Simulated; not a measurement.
# Ni2Ge2Pr2, BLYP: a self-consistent calculation at fixed positions

Program: an electronic-structure code (development build), plane waves with its own PAW datasets. The cell is a known structure type with other elements put in, at an estimated volume. It was generated, and needn't be a real material.

## Input

Lengths are in Å, energies in eV and positions fractional. Keys for the starting density, mixing and convergence are left out.

```yaml
crystal:
  lattice:
    - [4.165428, 0.0, 0.0]
    - [0.0, 4.165428, 0.0]
    - [0.0, 0.0, 6.883146]
  atoms:
    - { symbol: Ni, position: [0.0, 0.0, 0.0] }
    - { symbol: Ni, position: [0.5, 0.5, 0.0] }
    - { symbol: Ge, position: [0.0, 0.5, 0.83] }
    - { symbol: Ge, position: [0.5, 0.0, 0.17] }
    - { symbol: Pr, position: [0.0, 0.5, 0.33] }
    - { symbol: Pr, position: [0.5, 0.0, 0.67] }
kpoints:
  mp_grid: { grid: [4, 4, 3], shift: [0.5, 0.5, 0.0] }
magnetization:
  spin_polarized: false
scf:
  occupations: { method: fermi_dirac }
  lower_state_search: "off"
hamiltonian:
  pseudopotentials: { kind: paw }
  xc: blyp
basis:
  ecutwfc: 420
```

## Result

- Free energy: -34217.5780 eV per cell, -5702.9297 eV per atom (its zero depends on the PAW datasets)
- Energy extrapolated to zero smearing: -34217.1442 eV per cell
- Valence electrons: 90
- k-points at the start of the run: 6
- Spin: not polarised

Electrons near each atom are the smooth valence density's integral over a sphere (radii in Å: Ni 1.38, Ge 1.40, Pr 1.40). The spheres may overlap, only waves up to 11 Å⁻¹ are summed, and the values aren't ionic charges.

| Atom | Electrons |
|---|---|
| Ni 1 | 17.86 |
| Ni 2 | 17.86 |
| Ge 3 | 13.23 |
| Ge 4 | 13.23 |
| Pr 5 | 10.52 |
| Pr 6 | 10.52 |

Long-wave Fourier components of the smooth valence density, as its integral over the cell times exp(-iG·r), in electrons:

| h k l | d, Å | Re | Im |
|---|---|---|---|
| 0 0 1 | 6.883 | 36.0 | 0.00 |
| 0 1 1 | 3.564 | 0.00 | -6.49 |
| 0 1 -1 | 3.564 | 0.00 | 6.49 |
| 1 0 1 | 3.564 | 0.00 | 6.49 |
| 1 0 -1 | 3.564 | 0.00 | -6.49 |
| 0 0 2 | 3.442 | 10.3 | 0.00 |
| 1 1 0 | 2.945 | -3.01 | 0.00 |
| 1 -1 0 | 2.945 | -3.01 | 0.00 |
| 1 1 1 | 2.708 | 21.8 | 0.00 |
| 1 1 -1 | 2.708 | 21.8 | 0.00 |
| 1 -1 1 | 2.708 | 21.8 | 0.00 |
| 1 -1 -1 | 2.708 | 21.8 | 0.00 |
| 0 1 2 | 2.653 | 0.00 | -22.9 |
| 0 1 -2 | 2.653 | 0.00 | 22.9 |

This state isn't known to be the ground state.
